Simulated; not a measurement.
# Cs5, r2SCAN: a self-consistent calculation at fixed positions

Program: an electronic-structure code (development build), plane waves with its own PAW datasets. The system is an isolated atom, molecule or cluster in a periodic box.

## Input

Lengths are in Å, energies in eV and positions fractional. Keys for the starting density, mixing and convergence are left out.

```yaml
crystal:
  lattice:
    - [16.53641, 0.0, 0.0]
    - [0.0, 16.53641, 0.0]
    - [0.0, 0.0, 16.53641]
  atoms:
    - { symbol: Cs, position: [0.5, 0.5, 0.5] }
    - { symbol: Cs, position: [0.315950067, 0.393738668, 0.342346793] }
    - { symbol: Cs, position: [0.315950067, 0.606261332, 0.657653207] }
    - { symbol: Cs, position: [0.5, 0.712522664, 0.342346793] }
    - { symbol: Cs, position: [0.684049933, 0.393738668, 0.342346793] }
kpoints:
  mp_grid: { grid: [1, 1, 1], shift: [0.0, 0.0, 0.0] }
magnetization:
  spin_polarized: true
scf:
  occupations: { method: fermi_dirac }
hamiltonian:
  pseudopotentials: { kind: paw }
  xc: r2scan
basis:
  ecutwfc: 500
```

## Result

- Free energy: -28427.1762 eV per cell, -5685.4352 eV per atom (its zero depends on the PAW datasets)
- Energy extrapolated to zero smearing: -28427.1077 eV per cell
- Valence electrons: 45
- k-points at the start of the run: 1
- Spin: collinear
- Total spin moment of the cell: about 0.9 μB

Electrons near each atom are the smooth valence density's integral over a sphere (radii in Å: Cs 1.40). The spheres may overlap, only waves up to 11 Å⁻¹ are summed, and the values aren't ionic charges. The spin moments are the program's own, from other spheres that don't overlap.

| Atom | Electrons | Spin moment, μB |
|---|---|---|
| Cs 1 | 6.67 | 0.02 |
| Cs 2 | 6.65 | 0.08 |
| Cs 3 | 6.65 | 0.06 |
| Cs 4 | 6.66 | 0.01 |
| Cs 5 | 6.65 | -0.03 |

Long-wave Fourier components of the smooth valence density, as its integral over the cell times exp(-iG·r), in electrons:

| h k l | d, Å | Re | Im |
|---|---|---|---|
| 0 0 1 | 16.536 | -27.5 | -14.3 |
| 0 1 0 | 16.536 | -30.9 | 3.04 |
| 1 0 0 | 16.536 | -27.6 | -7.89 |
| 0 1 1 | 11.693 | 13.9 | 5.44 |
| 0 1 -1 | 11.693 | 25.9 | -8.82 |
| 1 0 1 | 11.693 | 24.4 | 13.8 |
| 1 0 -1 | 11.693 | 12.0 | -5.38 |
| 1 1 0 | 11.693 | 22.6 | 0.11 |
| 1 -1 0 | 11.693 | 13.5 | 11.7 |
| 1 1 1 | 9.547 | -21.3 | -0.15 |
| 1 1 -1 | 9.547 | -9.43 | 0.12 |
| 1 -1 1 | 9.547 | -13.9 | -13.6 |
| 1 -1 -1 | 9.547 | -7.12 | 1.13 |
| 0 0 2 | 8.268 | -4.16 | 13.7 |

This state isn't known to be the ground state.
